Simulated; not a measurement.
# CdZn6Sn, a composed functional: a self-consistent calculation at fixed positions

Program: an electronic-structure code (development build), plane waves with its own PAW datasets. The cell is disordered. It was generated, and needn't be a real material.

## Input

Lengths are in Å, energies in eV and positions fractional. Keys for the starting density, mixing and convergence are left out.

```yaml
crystal:
  lattice:
    - [4.98216, 0.815424, 0.229599]
    - [0.215828, 5.355047, 0.428625]
    - [0.487132, -1.049995, 6.04126]
  atoms:
    - { symbol: Cd, position: [0.287788, 0.134195, 0.739374] }
    - { symbol: Zn, position: [0.414695, 0.959481, 0.286152] }
    - { symbol: Zn, position: [0.162597, 0.668435, 0.843608] }
    - { symbol: Zn, position: [0.665964, 0.587748, 0.968304] }
    - { symbol: Zn, position: [0.921335, 0.901986, 0.458302] }
    - { symbol: Zn, position: [0.007661, 0.352524, 0.23482] }
    - { symbol: Zn, position: [0.755584, 0.077244, 0.96698] }
    - { symbol: Sn, position: [0.461129, 0.467734, 0.420928] }
kpoints:
  mp_grid: { grid: [4, 4, 3], shift: [0.5, 0.5, 0.0] }
magnetization:
  spin_polarized: false
scf:
  occupations: { method: fermi_dirac }
  lower_state_search: "off"
hamiltonian:
  pseudopotentials: { kind: paw }
  xc:
    exchange: { pbe: { weight: 1.0, kappa: 1.211, mu: 0.2727 } }
    correlation: lyp
basis:
  ecutwfc: 420
```

## Result

- Free energy: -34457.0246 eV per cell, -4307.1281 eV per atom (its zero depends on the PAW datasets)
- Energy extrapolated to zero smearing: -34456.9738 eV per cell
- Valence electrons: 106
- k-points at the start of the run: 24
- Spin: not polarised

Electrons near each atom are the smooth valence density's integral over a sphere (radii in Å: Cd 1.40, Zn 1.40, Sn 1.40). The spheres may overlap, only waves up to 11 Å⁻¹ are summed, and the values aren't ionic charges.

| Atom | Electrons |
|---|---|
| Cd 1 | 18.77 |
| Zn 2 | 11.26 |
| Zn 3 | 11.20 |
| Zn 4 | 11.19 |
| Zn 5 | 11.03 |
| Zn 6 | 11.19 |
| Zn 7 | 11.19 |
| Sn 8 | 12.27 |

Long-wave Fourier components of the smooth valence density, as its integral over the cell times exp(-iG·r), in electrons:

| h k l | d, Å | Re | Im |
|---|---|---|---|
| 0 0 1 | 6.086 | 3.64 | 1.40 |
| 0 1 0 | 5.231 | 7.93 | -5.14 |
| 1 0 0 | 4.914 | -3.73 | -9.63 |
| 0 1 -1 | 4.204 | -4.51 | -4.97 |
| 1 0 1 | 4.061 | 15.1 | 13.4 |
| 1 1 0 | 4.039 | -4.23 | -1.58 |
| 0 1 1 | 3.766 | -4.84 | 6.78 |
| 1 0 -1 | 3.623 | -11.2 | 11.9 |
| 1 1 1 | 3.381 | -11.4 | -8.02 |
| 1 1 -1 | 3.350 | 6.08 | -5.48 |
| 1 -1 0 | 3.251 | 7.25 | -4.06 |
| 1 -1 1 | 3.059 | -0.30 | 14.0 |
| 0 0 2 | 3.043 | -5.25 | 26.1 |
| 0 1 -2 | 2.767 | 3.74 | 18.0 |

This state isn't known to be the ground state.
